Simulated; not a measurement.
# Si2Ag2Ce, HSE06: a self-consistent calculation at fixed positions

Program: an electronic-structure code (development build), plane waves with its own PAW datasets. The cell is a known structure type with other elements put in, at an estimated volume. It was generated, and needn't be a real material.

## Input

Lengths are in Å, energies in eV and positions fractional. Keys for the starting density, mixing and convergence are left out.

```yaml
crystal:
  lattice:
    - [0.0, 4.3089, 0.0]
    - [4.3089, 0.0, 0.0]
    - [2.15445, 2.15445, -5.190243]
  atoms:
    - { symbol: Si, position: [0.375, 0.375, 0.25] }
    - { symbol: Si, position: [0.625, 0.625, 0.75] }
    - { symbol: Ag, position: [0.75, 0.25, 0.5] }
    - { symbol: Ag, position: [0.25, 0.75, 0.5] }
    - { symbol: Ce, position: [0.0, 0.0, 0.0] }
kpoints:
  mp_grid: { grid: [3, 3, 2], shift: [0, 0, 0] }
magnetization:
  spin_polarized: false
scf:
  occupations: { method: fermi_dirac }
hamiltonian:
  pseudopotentials: { kind: paw }
  xc: hse06
basis:
  ecutwfc: 420
```

## Result

The hybrid ran on the mesh above. Its free energy and density were then corrected to a 5×5×4 mesh, by adding the change that a PBE run showed between the two meshes.

- Free energy: -23040.1192 eV per cell, -4608.0238 eV per atom (its zero depends on the PAW datasets)
- Valence electrons: 58
- k-points at the start of the run: 8
- Spin: not polarised

Electrons near each atom are the smooth valence density's integral over a sphere (radii in Å: Si 1.40, Ag 1.40, Ce 1.40). The spheres may overlap, only waves up to 11 Å⁻¹ are summed, and the values aren't ionic charges.

| Atom | Electrons |
|---|---|
| Si 1 | 3.44 |
| Si 2 | 3.44 |
| Ag 3 | 18.38 |
| Ag 4 | 18.38 |
| Ce 5 | 9.18 |

Long-wave Fourier components of the smooth valence density, as its integral over the cell times exp(-iG·r), in electrons:

| h k l | d, Å | Re | Im |
|---|---|---|---|
| 0 0 1 | 5.190 | -24.4 | 0.00 |
| 0 1 0 | 3.980 | 3.83 | 0.00 |
| 0 1 1 | 3.980 | 3.83 | 0.00 |
| 1 0 0 | 3.980 | 3.83 | 0.00 |
| 1 0 1 | 3.980 | 3.83 | 0.00 |
| 1 1 1 | 3.047 | -18.9 | 0.00 |
| 1 -1 0 | 3.047 | -18.9 | 0.00 |
| 0 1 2 | 2.698 | 4.67 | 0.00 |
| 0 1 -1 | 2.698 | 4.68 | 0.00 |
| 1 0 2 | 2.698 | 4.67 | 0.00 |
| 1 0 -1 | 2.698 | 4.68 | 0.00 |
| 1 1 0 | 2.628 | 26.1 | 0.00 |
| 1 1 2 | 2.628 | 26.1 | 0.00 |
| 1 -1 1 | 2.628 | 26.1 | 0.00 |

This state isn't known to be the ground state.
